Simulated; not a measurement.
# CaClS3Ni2, a composed functional: a self-consistent calculation at fixed positions

Program: an electronic-structure code (development build), plane waves with its own PAW datasets. The cell is a crystal's, with a point defect. It was generated, and needn't be a real material.

## Input

Lengths are in Å, energies in eV and positions fractional. Keys for the starting density, mixing and convergence are left out.

```yaml
crystal:
  lattice:
    - [3.514625, 1.974197, 3.396533]
    - [-3.467457, 1.979848, 3.342997]
    - [0.028478, -4.059137, 3.434176]
  atoms:
    - { symbol: Ca, position: [0.237473, 0.235178, 0.261119] }
    - { symbol: Cl, position: [0.563445, 0.570378, 0.560579] }
    - { symbol: S, position: [0.970826, 0.487085, 0.968038] }
    - { symbol: S, position: [0.971134, 0.975918, 0.45926] }
    - { symbol: S, position: [0.445926, 0.962949, 0.980493] }
    - { symbol: Ni, position: [0.777824, 0.17863, 0.766524] }
    - { symbol: Ni, position: [0.20135, 0.764549, 0.750477] }
kpoints:
  mp_grid: { grid: [4, 4, 4], shift: [0.0, 0.5, 0.0] }
magnetization:
  spin_polarized: false
scf:
  occupations: { method: fermi_dirac }
  lower_state_search: "off"
hamiltonian:
  pseudopotentials: { kind: paw }
  xc: { exchange: r2scan, correlation: pbe }
total_charge: -1
basis:
  ecutwfc: 500
```

## Result

- Free energy: -17307.4403 eV per cell, -2472.4915 eV per atom (its zero depends on the PAW datasets)
- Energy extrapolated to zero smearing: -17307.3120 eV per cell
- Valence electrons: 72
- k-points at the start of the run: 32
- Spin: not polarised

Electrons near each atom are the smooth valence density's integral over a sphere (radii in Å: Ca 1.40, Cl 1.28, S 1.32, Ni 1.38). The spheres may overlap, only waves up to 11 Å⁻¹ are summed, and the values aren't ionic charges.

| Atom | Electrons |
|---|---|
| Ca 1 | 9.22 |
| Cl 2 | 6.32 |
| S 3 | 5.54 |
| S 4 | 5.75 |
| S 5 | 5.55 |
| Ni 6 | 17.68 |
| Ni 7 | 17.96 |

Long-wave Fourier components of the smooth valence density, as its integral over the cell times exp(-iG·r), in electrons:

| h k l | d, Å | Re | Im |
|---|---|---|---|
| 0 0 1 | 5.239 | 0.78 | 26.8 |
| 1 0 0 | 5.199 | 7.97 | -5.03 |
| 0 1 0 | 5.145 | 8.70 | -2.49 |
| 1 0 1 | 3.938 | -6.94 | 3.30 |
| 0 1 1 | 3.885 | -7.94 | 1.62 |
| 1 1 0 | 3.849 | 22.1 | 0.70 |
| 1 -1 0 | 3.491 | -17.6 | 2.37 |
| 0 1 -1 | 3.488 | 9.20 | -6.97 |
| 1 0 -1 | 3.484 | 7.85 | -5.11 |
| 1 1 1 | 3.390 | -15.8 | 32.9 |
| 1 -1 1 | 2.917 | -14.7 | -28.8 |
| 1 -1 -1 | 2.893 | -9.33 | 28.8 |
| 1 1 -1 | 2.877 | -1.12 | -30.6 |
| 0 0 2 | 2.619 | -22.4 | 3.63 |

This state isn't known to be the ground state.
